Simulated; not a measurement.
# RuGa, r2SCAN +U: a self-consistent calculation at fixed positions

Program: an electronic-structure code (development build), plane waves with its own PAW datasets. The cell is a known structure type with other elements put in, at an estimated volume. It was generated, and needn't be a real material.

## Input

Lengths are in Å, energies in eV and positions fractional. Keys for the starting density, mixing and convergence are left out.

```yaml
crystal:
  lattice:
    - [2.931694, 0.0, 0.0]
    - [0.0, 2.931694, 0.0]
    - [0.0, 0.0, 2.931694]
  atoms:
    - { symbol: Ru, position: [0.0, 0.0, 0.0] }
    - { symbol: Ga, position: [0.5, 0.5, 0.5] }
kpoints:
  mp_grid: { grid: [6, 6, 6], shift: [0.0, 0.0, 0.0] }
magnetization:
  spin_polarized: false
scf:
  occupations: { method: fermi_dirac }
  lower_state_search: "off"
hamiltonian:
  pseudopotentials: { kind: paw }
  xc: r2scan
  hubbard:
    projectors: all-electron-ortho-atomic
    sites: [{ species: Ga, l: d, u_eff: 2.72 }]
basis:
  ecutwfc: 500
```

## Result

- Free energy: -9681.5330 eV per cell, -4840.7665 eV per atom (its zero depends on the PAW datasets)
- Energy extrapolated to zero smearing: -9681.5100 eV per cell
- Valence electrons: 29
- k-points at the start of the run: 20
- Spin: not polarised

Electrons near each atom are the smooth valence density's integral over a sphere (radii in Å: Ru 1.40, Ga 1.40). The spheres may overlap, only waves up to 11 Å⁻¹ are summed, and the values aren't ionic charges.

| Atom | Electrons |
|---|---|
| Ru 1 | 15.72 |
| Ga 2 | 12.78 |

Eigenvalues of the Hubbard occupation matrices (for one spin):

- Ga 2 3d: 1.00 1.00 1.00 1.00 1.00

Long-wave Fourier components of the smooth valence density, as its integral over the cell times exp(-iG·r), in electrons:

| h k l | d, Å | Re | Im |
|---|---|---|---|
| 0 0 1 | 2.932 | 0.53 | 0.00 |
| 0 1 0 | 2.932 | 0.53 | 0.00 |
| 1 0 0 | 2.932 | 0.53 | 0.00 |
| 0 1 1 | 2.073 | 13.2 | 0.00 |
| 0 1 -1 | 2.073 | 13.2 | 0.00 |
| 1 0 1 | 2.073 | 13.2 | 0.00 |
| 1 0 -1 | 2.073 | 13.2 | 0.00 |
| 1 1 0 | 2.073 | 13.2 | 0.00 |
| 1 -1 0 | 2.073 | 13.2 | 0.00 |
| 1 1 1 | 1.693 | -1.84 | 0.00 |
| 1 1 -1 | 1.693 | -1.84 | 0.00 |
| 1 -1 1 | 1.693 | -1.84 | 0.00 |
| 1 -1 -1 | 1.693 | -1.84 | 0.00 |
| 0 0 2 | 1.466 | 8.13 | 0.00 |

This state isn't known to be the ground state.
